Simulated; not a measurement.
# EuCo2Al9, PBE: a self-consistent calculation at fixed positions

Program: an electronic-structure code (development build), plane waves with its own PAW datasets. The cell is strained, with displaced atoms. It was generated, and needn't be a real material.

## Input

Lengths are in Å, energies in eV and positions fractional. Keys for the starting density, mixing and convergence are left out.

```yaml
crystal:
  lattice:
    - [8.053761, 0.063321, -0.006301]
    - [-3.972043, 6.647477, 0.008358]
    - [-0.003123, 0.00298, 3.874565]
  atoms:
    - { symbol: Eu, position: [0.996775, 0.996004, 0.000863] }
    - { symbol: Co, position: [0.33449, 0.681189, 0.009267] }
    - { symbol: Co, position: [0.657517, 0.329107, 0.977441] }
    - { symbol: Al, position: [0.500958, 0.01114, 0.979083] }
    - { symbol: Al, position: [0.529763, 0.519117, 0.996498] }
    - { symbol: Al, position: [0.011621, 0.500788, 0.043733] }
    - { symbol: Al, position: [0.231729, 0.423644, 0.454223] }
    - { symbol: Al, position: [0.800369, 0.213533, 0.550873] }
    - { symbol: Al, position: [0.53956, 0.751057, 0.546657] }
    - { symbol: Al, position: [0.772642, 0.55118, 0.469361] }
    - { symbol: Al, position: [0.199663, 0.786589, 0.439207] }
    - { symbol: Al, position: [0.426844, 0.214951, 0.509027] }
kpoints:
  mp_grid: { grid: [3, 3, 5], shift: [0.0, 0.5, 0.5] }
magnetization:
  spin_polarized: false
scf:
  occupations: { method: fermi_dirac }
  lower_state_search: "off"
hamiltonian:
  pseudopotentials: { kind: paw }
  xc: pbe
basis:
  ecutwfc: 420
```

## Result

- Free energy: -23852.7194 eV per cell, -1987.7266 eV per atom (its zero depends on the PAW datasets)
- Energy extrapolated to zero smearing: -23852.2415 eV per cell
- Valence electrons: 78
- k-points at the start of the run: 23
- Spin: not polarised

Electrons near each atom are the smooth valence density's integral over a sphere (radii in Å: Eu 1.40, Co 1.39, Al 1.40). The spheres may overlap, only waves up to 11 Å⁻¹ are summed, and the values aren't ionic charges.

| Atom | Electrons |
|---|---|
| Eu 1 | 14.68 |
| Co 2 | 17.36 |
| Co 3 | 17.42 |
| Al 4 | 2.64 |
| Al 5 | 2.55 |
| Al 6 | 2.40 |
| Al 7 | 2.22 |
| Al 8 | 2.13 |
| Al 9 | 2.37 |
| Al 10 | 2.31 |
| Al 11 | 2.22 |
| Al 12 | 2.26 |

Long-wave Fourier components of the smooth valence density, as its integral over the cell times exp(-iG·r), in electrons:

| h k l | d, Å | Re | Im |
|---|---|---|---|
| 1 0 0 | 6.946 | -6.51 | -0.31 |
| 1 -1 0 | 6.848 | -5.67 | -1.30 |
| 0 1 0 | 6.678 | -4.30 | 0.70 |
| 2 -1 0 | 4.027 | 38.6 | 2.74 |
| 1 1 0 | 3.923 | 39.1 | -0.15 |
| 0 0 1 | 3.875 | 36.5 | 0.74 |
| 1 -2 0 | 3.870 | 37.9 | 1.93 |
| 2 0 0 | 3.473 | -0.42 | -0.34 |
| 2 -2 0 | 3.424 | -1.12 | -1.36 |
| 1 0 -1 | 3.385 | -0.64 | 1.44 |
| 1 0 1 | 3.383 | -6.61 | -1.43 |
| 1 -1 -1 | 3.375 | -5.67 | -0.36 |
| 1 -1 1 | 3.369 | -1.84 | -1.10 |
| 0 1 1 | 3.354 | 1.39 | 0.96 |

This state isn't known to be the ground state.
